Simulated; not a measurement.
# AlTiCu2, PBE with spin-orbit coupling: a self-consistent calculation at fixed positions

Program: an electronic-structure code (development build), plane waves with its own PAW datasets. The cell is strained, with displaced atoms. It was generated, and needn't be a real material.

## Input

Lengths are in Å, energies in eV and positions fractional. Keys for the starting density, mixing and convergence are left out.

```yaml
crystal:
  lattice:
    - [-0.011568, 3.045496, 3.028753]
    - [3.034087, -0.009075, 3.026259]
    - [3.031707, 3.040622, -0.006694]
  atoms:
    - { symbol: Al, position: [0.993131, 0.034482, 0.922898] }
    - { symbol: Ti, position: [0.546925, 0.516792, 0.502928], spin: 1, spin_axis: [-0.00269, 0.70905, 0.70515] }
    - { symbol: Cu, position: [0.310354, 0.208111, 0.240047], spin: 1, spin_axis: [-0.00269, 0.70905, 0.70515] }
    - { symbol: Cu, position: [0.736165, 0.76365, 0.773565], spin: 1, spin_axis: [-0.00269, 0.70905, 0.70515] }
kpoints:
  mp_grid: { grid: [5, 5, 5], shift: [0.5, 0.5, 0.0] }
magnetization:
  noncollinear: true
  spin_orbit: true
scf:
  occupations: { method: fermi_dirac, width: 0.0225 }
hamiltonian:
  pseudopotentials: { kind: paw_fr }
  xc: pbe
basis:
  ecutwfc: 420
```

## Result

- Free energy: -16288.8768 eV per cell, -4072.2192 eV per atom (its zero depends on the PAW datasets)
- Energy extrapolated to zero smearing: -16288.8740 eV per cell
- Valence electrons: 53
- k-points at the start of the run: 125
- Spin: spinor wavefunctions, with every site's spin moment under 0.01 μB

Electrons near each atom are the smooth valence density's integral over a sphere (radii in Å: Al 1.40, Ti 1.40, Cu 1.40). The spheres may overlap, only waves up to 11 Å⁻¹ are summed, and the values aren't ionic charges.

| Atom | Electrons |
|---|---|
| Al 1 | 2.35 |
| Ti 2 | 11.02 |
| Cu 3 | 18.81 |
| Cu 4 | 18.80 |

Long-wave Fourier components of the smooth valence density, as the integral over the cell of the density times exp(-iG·r), in electrons:

| h k l | d, Å | Re | Im |
|---|---|---|---|
| 1 0 0 | 3.516 | -14.0 | 3.50 |
| 0 1 0 | 3.513 | -1.86 | 1.15 |
| 0 0 1 | 3.509 | -4.11 | 0.47 |
| 1 1 1 | 3.499 | -8.02 | 3.80 |
| 1 0 1 | 3.048 | -21.1 | 3.50 |
| 0 1 1 | 3.039 | -20.3 | -2.07 |
| 1 1 0 | 3.031 | -21.9 | -1.31 |
| 1 -1 0 | 2.157 | 26.4 | -6.12 |
| 0 1 -1 | 2.151 | 28.7 | 2.73 |
| 1 0 -1 | 2.149 | 27.4 | -3.71 |
| 2 1 1 | 2.147 | 26.6 | -9.17 |
| 1 1 2 | 2.147 | 28.0 | -5.61 |
| 1 2 1 | 2.143 | 27.7 | -2.86 |
| 1 -1 1 | 1.839 | -10.4 | 2.53 |

This state isn't known to be the ground state.
